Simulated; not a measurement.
# W2Al2B2, a composed functional: a self-consistent calculation at fixed positions

Program: an electronic-structure code (development build), plane waves with its own PAW datasets. The cell is strained, with displaced atoms. It was generated, and needn't be a real material.

## Input

Lengths are in Å, energies in eV and positions fractional. Keys for the starting density, mixing and convergence are left out.

```yaml
crystal:
  lattice:
    - [3.141079, -0.002241, -0.027466]
    - [1.575407, -6.921265, 0.033701]
    - [0.026612, 0.021162, -3.103902]
  atoms:
    - { symbol: W, position: [0.90501, 0.177568, 0.75728] }
    - { symbol: W, position: [0.113766, 0.822515, 0.264134] }
    - { symbol: Al, position: [0.310599, 0.395177, 0.236396] }
    - { symbol: Al, position: [0.70232, 0.601196, 0.749999] }
    - { symbol: B, position: [0.479522, 0.065445, 0.243439] }
    - { symbol: B, position: [0.532562, 0.918172, 0.729122] }
kpoints:
  mp_grid: { grid: [6, 3, 6], shift: [0.5, 0.0, 0.5] }
magnetization:
  spin_polarized: false
scf:
  occupations: { method: fermi_dirac }
  lower_state_search: "off"
hamiltonian:
  pseudopotentials: { kind: paw }
  xc:
    exchange: { pbe: { weight: 1.0, kappa: 1.116, mu: 0.1169 } }
    correlation: { pbe: { weight: 1.0, beta: 0.0688 } }
basis:
  ecutwfc: 420
```

## Result

- Free energy: -21815.4117 eV per cell, -3635.9019 eV per atom (its zero depends on the PAW datasets)
- Energy extrapolated to zero smearing: -21815.3890 eV per cell
- Valence electrons: 40
- k-points at the start of the run: 54
- Spin: not polarised

Electrons near each atom are the smooth valence density's integral over a sphere (radii in Å: W 1.40, Al 1.40, B 1.15). The spheres may overlap, only waves up to 11 Å⁻¹ are summed, and the values aren't ionic charges.

| Atom | Electrons |
|---|---|
| W 1 | 12.86 |
| W 2 | 12.97 |
| Al 3 | 2.69 |
| Al 4 | 2.70 |
| B 5 | 3.40 |
| B 6 | 3.43 |

Long-wave Fourier components of the smooth valence density, as its integral over the cell times exp(-iG·r), in electrons:

| h k l | d, Å | Re | Im |
|---|---|---|---|
| 0 1 0 | 6.920 | 11.8 | 0.19 |
| 0 2 0 | 3.460 | -8.04 | 0.24 |
| 0 0 1 | 3.103 | -0.41 | 0.01 |
| 1 1 0 | 3.064 | 10.5 | -0.84 |
| 1 0 0 | 3.062 | 8.72 | -0.60 |
| 0 1 -1 | 2.846 | -11.0 | -0.92 |
| 0 1 1 | 2.817 | 10.4 | -1.06 |
| 1 2 0 | 2.598 | -1.20 | -0.10 |
| 1 -1 0 | 2.594 | -3.82 | 0.27 |
| 0 2 -1 | 2.326 | -6.71 | -0.52 |
| 0 3 0 | 2.307 | -9.50 | 0.06 |
| 0 2 1 | 2.295 | 6.72 | -0.82 |
| 1 0 1 | 2.202 | -5.92 | 0.73 |
| 1 1 1 | 2.196 | 4.33 | -0.45 |

This state isn't known to be the ground state.
